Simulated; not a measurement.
# Cu2W2O7, r2SCAN: a self-consistent calculation at fixed positions

Program: an electronic-structure code (development build), plane waves with its own PAW datasets. The cell is a crystal's, with a point defect. It was generated, and needn't be a real material.

## Input

Lengths are in Å, energies in eV and positions fractional. Keys for the starting density, mixing and convergence are left out.

```yaml
crystal:
  lattice:
    - [4.65826, 0.000682, 0.000663]
    - [0.538107, 5.767563, -0.004235]
    - [-0.125807, -0.106876, 4.889214]
  atoms:
    - { symbol: Cu, position: [0.493506, 0.659331, 0.251911] }
    - { symbol: Cu, position: [0.503542, 0.341154, 0.744095] }
    - { symbol: W, position: [0.015493, 0.175807, 0.247114] }
    - { symbol: W, position: [0.981669, 0.830156, 0.7534] }
    - { symbol: O, position: [0.256248, 0.359814, 0.421722] }
    - { symbol: O, position: [0.750646, 0.640534, 0.575524] }
    - { symbol: O, position: [0.215121, 0.882066, 0.443572] }
    - { symbol: O, position: [0.791099, 0.109312, 0.565038] }
    - { symbol: O, position: [0.743514, 0.38702, 0.088292] }
    - { symbol: O, position: [0.26124, 0.609663, 0.905352] }
    - { symbol: O, position: [0.774919, 0.904602, 0.06218] }
kpoints:
  mp_grid: { grid: [4, 3, 4], shift: [0.0, 0.0, 0.5] }
magnetization:
  spin_polarized: false
scf:
  occupations: { method: fermi_dirac }
  lower_state_search: "off"
hamiltonian:
  pseudopotentials: { kind: paw }
  xc: r2scan
basis:
  ecutwfc: 500
```

## Result

- Free energy: -38035.3905 eV per cell, -3457.7628 eV per atom (its zero depends on the PAW datasets)
- Energy extrapolated to zero smearing: -38035.3110 eV per cell
- Valence electrons: 108
- k-points at the start of the run: 24
- Spin: not polarised

Electrons near each atom are the smooth valence density's integral over a sphere (radii in Å: Cu 1.40, W 1.40, O 0.95). The spheres may overlap, only waves up to 11 Å⁻¹ are summed, and the values aren't ionic charges.

| Atom | Electrons |
|---|---|
| Cu 1 | 18.81 |
| Cu 2 | 18.82 |
| W 3 | 13.07 |
| W 4 | 13.51 |
| O 5 | 5.77 |
| O 6 | 5.76 |
| O 7 | 5.81 |
| O 8 | 5.80 |
| O 9 | 5.76 |
| O 10 | 5.76 |
| O 11 | 5.79 |

Long-wave Fourier components of the smooth valence density, as its integral over the cell times exp(-iG·r), in electrons:

| h k l | d, Å | Re | Im |
|---|---|---|---|
| 0 1 0 | 5.766 | -10.9 | 3.19 |
| 0 0 1 | 4.889 | -6.01 | -1.72 |
| 1 0 0 | 4.637 | -10.6 | 5.12 |
| 1 1 0 | 3.788 | 29.7 | 4.85 |
| 0 1 -1 | 3.771 | -10.8 | 3.78 |
| 0 1 1 | 3.688 | 4.09 | 1.35 |
| 1 -1 0 | 3.461 | 25.4 | 4.15 |
| 1 0 -1 | 3.404 | 2.94 | 4.86 |
| 1 0 1 | 3.326 | -4.17 | 4.36 |
| 1 1 -1 | 3.045 | 41.1 | 2.42 |
| 1 1 1 | 2.947 | -35.5 | 4.20 |
| 0 2 0 | 2.883 | -16.9 | 4.48 |
| 1 -1 -1 | 2.830 | -36.5 | 3.86 |
| 1 -1 1 | 2.819 | 28.2 | 2.68 |

This state isn't known to be the ground state.
